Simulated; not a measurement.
# MgInF5, r2SCAN: a self-consistent calculation at fixed positions

Program: an electronic-structure code (development build), plane waves with its own PAW datasets. The cell is a known structure type with other elements put in, then strained and with its atoms displaced. It was generated, and needn't be a real material.

## Input

Lengths are in Å, energies in eV and positions fractional. Keys for the starting density, mixing and convergence are left out.

```yaml
crystal:
  lattice:
    - [0.060158, -0.084666, 3.86829]
    - [3.734244, -3.247201, 2.069008]
    - [3.801591, 3.398549, -1.945602]
  atoms:
    - { symbol: Mg, position: [0.0209, 0.996081, 0.001214] }
    - { symbol: In, position: [0.991405, 0.501088, 0.488619] }
    - { symbol: F, position: [0.988129, 0.734213, 0.740125] }
    - { symbol: F, position: [0.011436, 0.259567, 0.259954] }
    - { symbol: F, position: [0.49902, 0.521551, 0.495992] }
    - { symbol: F, position: [0.677037, 0.795568, 0.185687] }
    - { symbol: F, position: [0.267616, 0.232119, 0.787899] }
kpoints:
  mp_grid: { grid: [6, 4, 4], shift: [0.5, 0.0, 0.0] }
magnetization:
  spin_polarized: false
scf:
  occupations: { method: fermi_dirac, width: 0.0315 }
  lower_state_search: "off"
hamiltonian:
  pseudopotentials: { kind: paw }
  xc: r2scan
basis:
  ecutwfc: 500
```

## Result

- Free energy: -11591.4590 eV per cell, -1655.9227 eV per atom (its zero depends on the PAW datasets)
- Energy extrapolated to zero smearing: -11591.4590 eV per cell
- Valence electrons: 58
- k-points at the start of the run: 48
- Spin: not polarised

Electrons near each atom are the smooth valence density's integral over a sphere (radii in Å: Mg 1.40, In 1.40, F 0.96). The spheres may overlap, only waves up to 11 Å⁻¹ are summed, and the values aren't ionic charges.

| Atom | Electrons |
|---|---|
| Mg 1 | 9.01 |
| In 2 | 13.26 |
| F 3 | 6.87 |
| F 4 | 6.91 |
| F 5 | 6.89 |
| F 6 | 6.80 |
| F 7 | 6.82 |

Long-wave Fourier components of the smooth valence density, as its integral over the cell times exp(-iG·r), in electrons:

| h k l | d, Å | Re | Im |
|---|---|---|---|
| 0 0 1 | 5.045 | -5.04 | -0.58 |
| 0 1 0 | 4.846 | -6.67 | 0.93 |
| 0 1 1 | 3.764 | 22.3 | -0.26 |
| 1 1 0 | 3.485 | -8.78 | -3.04 |
| 1 1 -1 | 3.396 | 18.7 | 0.20 |
| 1 0 -1 | 3.392 | -6.68 | -1.96 |
| 0 1 -1 | 3.276 | 22.7 | 0.61 |
| 1 0 0 | 3.264 | 17.7 | -1.13 |
| 1 2 0 | 2.532 | -2.67 | 0.63 |
| 1 1 1 | 2.527 | -5.68 | -0.35 |
| 0 0 2 | 2.522 | 0.17 | -0.23 |
| 1 0 -2 | 2.511 | -5.43 | -1.17 |
| 1 1 -2 | 2.428 | 13.5 | -1.49 |
| 0 2 0 | 2.423 | -0.98 | 0.12 |

This state isn't known to be the ground state.
